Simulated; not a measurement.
# Li4Na2, r2SCAN: a self-consistent calculation at fixed positions

Program: an electronic-structure code (development build), plane waves with its own PAW datasets. The cell is a known structure type with other elements put in, then strained and with its atoms displaced. It was generated, and needn't be a real material.

## Input

Lengths are in Å, energies in eV and positions fractional. Keys for the starting density, mixing and convergence are left out.

```yaml
crystal:
  lattice:
    - [-0.016977, 4.296104, 4.322369]
    - [4.163013, 0.047458, 4.257934]
    - [4.2443, 4.312956, -0.033829]
  atoms:
    - { symbol: Li, position: [0.625529, 0.595473, 0.599883] }
    - { symbol: Li, position: [0.086428, 0.643223, 0.626813] }
    - { symbol: Li, position: [0.670394, 0.610527, 0.127587] }
    - { symbol: Li, position: [0.597153, 0.12038, 0.633353] }
    - { symbol: Na, position: [0.911866, 0.03278, 0.038216] }
    - { symbol: Na, position: [0.254347, 0.203817, 0.304226] }
kpoints:
  mp_grid: { grid: [4, 4, 4], shift: [0.5, 0.5, 0.0] }
magnetization:
  spin_polarized: false
scf:
  occupations: { method: gaussian, width: 0.0476 }
  lower_state_search: "off"
hamiltonian:
  pseudopotentials: { kind: paw }
  xc: r2scan
basis:
  ecutwfc: 500
```

## Result

- Free energy: -3797.2529 eV per cell, -632.8755 eV per atom (its zero depends on the PAW datasets)
- Energy extrapolated to zero smearing: -3797.2501 eV per cell
- Valence electrons: 30
- k-points at the start of the run: 32
- Spin: not polarised

Electrons near each atom are the smooth valence density's integral over a sphere (radii in Å: Li 1.40, Na 1.40). The spheres may overlap, only waves up to 11 Å⁻¹ are summed, and the values aren't ionic charges.

| Atom | Electrons |
|---|---|
| Li 1 | 2.47 |
| Li 2 | 2.45 |
| Li 3 | 2.46 |
| Li 4 | 2.47 |
| Na 5 | 8.24 |
| Na 6 | 8.24 |

Long-wave Fourier components of the smooth valence density, as its integral over the cell times exp(-iG·r), in electrons:

| h k l | d, Å | Re | Im |
|---|---|---|---|
| 0 0 1 | 4.977 | 1.47 | -6.09 |
| 1 0 0 | 4.950 | 3.72 | 0.18 |
| 1 1 1 | 4.924 | 4.54 | 5.71 |
| 0 1 0 | 4.851 | 6.34 | -5.98 |
| 1 1 0 | 4.306 | -0.93 | 0.61 |
| 1 0 1 | 4.280 | 0.88 | 4.87 |
| 0 1 1 | 4.211 | -0.37 | -2.69 |
| 2 1 1 | 3.047 | 11.9 | 1.91 |
| 1 0 -1 | 3.046 | 11.1 | 6.89 |
| 1 1 2 | 3.025 | 13.0 | -3.66 |
| 0 1 -1 | 3.025 | 12.1 | 3.69 |
| 1 -1 0 | 2.979 | 11.1 | 0.66 |
| 1 2 1 | 2.976 | 13.3 | -0.62 |
| 2 1 0 | 2.608 | 4.95 | 12.8 |

This state isn't known to be the ground state.
